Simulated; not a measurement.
# Nb3CsO10Sr2, PBE: a self-consistent calculation at fixed positions

Program: an electronic-structure code (development build), plane waves with its own PAW datasets. The cell matches entry 1526805 of the Crystallography Open Database, at 1.000 times its volume per atom.

## Input

Lengths are in Å, energies in eV and positions fractional. Keys for the starting density, mixing and convergence are left out.

```yaml
crystal:
  lattice:
    - [3.9077, 0.0, 0.0]
    - [0.0, 3.9077, 0.0]
    - [0.0, 0.0, 15.414]
  atoms:
    - { symbol: Nb, position: [0.0, 0.0, 0.2839] }
    - { symbol: Nb, position: [0.0, 0.0, 0.7161] }
    - { symbol: Cs, position: [0.5, 0.5, 0.5] }
    - { symbol: Nb, position: [0.0, 0.0, 0.0] }
    - { symbol: O, position: [0.0, 0.0, 0.128] }
    - { symbol: O, position: [0.0, 0.0, 0.872] }
    - { symbol: O, position: [0.0, 0.5, 0.0] }
    - { symbol: O, position: [0.5, 0.0, 0.0] }
    - { symbol: Sr, position: [0.5, 0.5, 0.1445] }
    - { symbol: Sr, position: [0.5, 0.5, 0.8555] }
    - { symbol: O, position: [0.0, 0.0, 0.39] }
    - { symbol: O, position: [0.0, 0.0, 0.61] }
    - { symbol: O, position: [0.0, 0.5, 0.258] }
    - { symbol: O, position: [0.5, 0.0, 0.258] }
    - { symbol: O, position: [0.0, 0.5, 0.742] }
    - { symbol: O, position: [0.5, 0.0, 0.742] }
kpoints:
  mp_grid: { grid: [5, 5, 2], shift: [0.5, 0.5, 0.5] }
magnetization:
  spin_polarized: false
scf:
  occupations: { method: fermi_dirac, width: 0.0125 }
  lower_state_search: "off"
hamiltonian:
  pseudopotentials: { kind: paw }
  xc: pbe
basis:
  ecutwfc: 420
```

## Result

- Free energy: -32109.5226 eV per cell, -2006.8452 eV per atom (its zero depends on the PAW datasets)
- Energy extrapolated to zero smearing: -32109.5226 eV per cell
- Valence electrons: 128
- k-points at the start of the run: 6
- Spin: not polarised

Electrons near each atom are the smooth valence density's integral over a sphere (radii in Å: Nb 1.40, Cs 1.40, O 0.95, Sr 1.40). The spheres may overlap, only waves up to 11 Å⁻¹ are summed, and the values aren't ionic charges.

| Atom | Electrons |
|---|---|
| Nb 1 | 12.76 |
| Nb 2 | 12.76 |
| Cs 3 | 6.69 |
| Nb 4 | 12.31 |
| O 5 | 5.72 |
| O 6 | 5.72 |
| O 7 | 5.81 |
| O 8 | 5.81 |
| Sr 9 | 8.05 |
| Sr 10 | 8.05 |
| O 11 | 5.91 |
| O 12 | 5.91 |
| O 13 | 5.79 |
| O 14 | 5.79 |
| O 15 | 5.79 |
| O 16 | 5.79 |

Long-wave Fourier components of the smooth valence density, as its integral over the cell times exp(-iG·r), in electrons:

| h k l | d, Å | Re | Im |
|---|---|---|---|
| 0 0 1 | 15.414 | 20.4 | 0.00 |
| 0 0 2 | 7.707 | -16.0 | 0.00 |
| 0 0 3 | 5.138 | 13.8 | 0.00 |
| 0 1 0 | 3.908 | 29.2 | 0.00 |
| 1 0 0 | 3.908 | 29.2 | 0.00 |
| 0 0 4 | 3.853 | 23.6 | 0.00 |
| 0 1 1 | 3.788 | 1.09 | 0.00 |
| 0 1 -1 | 3.788 | 1.09 | 0.00 |
| 1 0 1 | 3.788 | 1.09 | 0.00 |
| 1 0 -1 | 3.788 | 1.09 | 0.00 |
| 0 1 2 | 3.485 | -6.00 | 0.00 |
| 0 1 -2 | 3.485 | -6.00 | 0.00 |
| 1 0 2 | 3.485 | -6.00 | 0.00 |
| 1 0 -2 | 3.485 | -6.00 | 0.00 |

This state isn't known to be the ground state.
